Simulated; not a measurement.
# Bi2Rh2N10P2, a composed functional: a self-consistent calculation at fixed positions

Program: an electronic-structure code (development build), plane waves with its own PAW datasets. The cell is a known structure type with other elements put in, at an estimated volume. It was generated, and needn't be a real material.

## Input

Lengths are in Å, energies in eV and positions fractional. Keys for the starting density, mixing and convergence are left out.

```yaml
crystal:
  lattice:
    - [3.914323, 5.628561, 0.0]
    - [-3.71304, 5.628561, 0.0]
    - [-1.87816, -0.554259, 4.932292]
  atoms:
    - { symbol: Bi, position: [0.9552, 0.275, 0.8972] }
    - { symbol: Bi, position: [0.0448, 0.725, 0.1028] }
    - { symbol: Rh, position: [0.725, 0.1388, 0.323] }
    - { symbol: Rh, position: [0.275, 0.8612, 0.677] }
    - { symbol: "N", position: [0.926, 0.003, 0.7331] }
    - { symbol: "N", position: [0.074, 0.997, 0.2669] }
    - { symbol: P, position: [0.3761, 0.3219, 0.6492] }
    - { symbol: P, position: [0.6239, 0.6781, 0.3508] }
    - { symbol: "N", position: [0.236, 0.555, 0.614] }
    - { symbol: "N", position: [0.764, 0.445, 0.386] }
    - { symbol: "N", position: [0.2954, 0.1625, 0.757] }
    - { symbol: "N", position: [0.7046, 0.8375, 0.243] }
    - { symbol: "N", position: [0.458, 0.25, 0.399] }
    - { symbol: "N", position: [0.542, 0.75, 0.601] }
    - { symbol: "N", position: [0.5919, 0.2893, 0.9002] }
    - { symbol: "N", position: [0.4081, 0.7107, 0.0998] }
kpoints:
  mp_grid: { grid: [3, 3, 4], shift: [0.5, 0.5, 0.5] }
magnetization:
  spin_polarized: false
scf:
  occupations: { method: methfessel_paxton, width: 0.1839 }
  lower_state_search: "off"
hamiltonian:
  pseudopotentials: { kind: paw }
  xc: { exchange: { rpbe: 0.19, pbe: 0.81 }, correlation: lda }
total_charge: 1
basis:
  ecutwfc: 420
```

## Result

- Free energy: -43349.9690 eV per cell, -2709.3731 eV per atom (its zero depends on the PAW datasets)
- Energy extrapolated to zero smearing: -43349.9688 eV per cell
- Valence electrons: 123
- k-points at the start of the run: 18
- Spin: not polarised

Electrons near each atom are the smooth valence density's integral over a sphere (radii in Å: Bi 1.40, Rh 1.40, N 1.02, P 1.39). The spheres may overlap, only waves up to 11 Å⁻¹ are summed, and the values aren't ionic charges.

| Atom | Electrons |
|---|---|
| Bi 1 | 12.71 |
| Bi 2 | 12.71 |
| Rh 3 | 16.33 |
| Rh 4 | 16.33 |
| N 5 | 4.78 |
| N 6 | 4.78 |
| P 7 | 8.94 |
| P 8 | 8.94 |
| N 9 | 5.14 |
| N 10 | 5.14 |
| N 11 | 5.05 |
| N 12 | 5.05 |
| N 13 | 4.96 |
| N 14 | 4.96 |
| N 15 | 4.92 |
| N 16 | 4.92 |

Long-wave Fourier components of the smooth valence density, as its integral over the cell times exp(-iG·r), in electrons:

| h k l | d, Å | Re | Im |
|---|---|---|---|
| 0 1 0 | 6.077 | 15.1 | 0.00 |
| 1 0 0 | 5.952 | 3.62 | 0.00 |
| 1 1 0 | 5.593 | 25.6 | 0.00 |
| 0 0 1 | 4.932 | -5.19 | 0.00 |
| 1 0 -1 | 4.706 | -9.39 | 0.00 |
| 0 1 1 | 4.381 | -1.26 | 0.00 |
| 1 1 -1 | 3.923 | -20.4 | 0.00 |
| 1 -1 0 | 3.566 | -15.8 | 0.00 |
| 1 -1 -1 | 3.547 | -0.88 | 0.00 |
| 1 1 1 | 3.510 | 17.8 | 0.00 |
| 0 1 -1 | 3.445 | -6.92 | 0.00 |
| 1 2 0 | 3.336 | 17.1 | 0.00 |
| 2 1 0 | 3.274 | -0.46 | 0.00 |
| 1 0 1 | 3.270 | 39.9 | 0.00 |

This state isn't known to be the ground state.
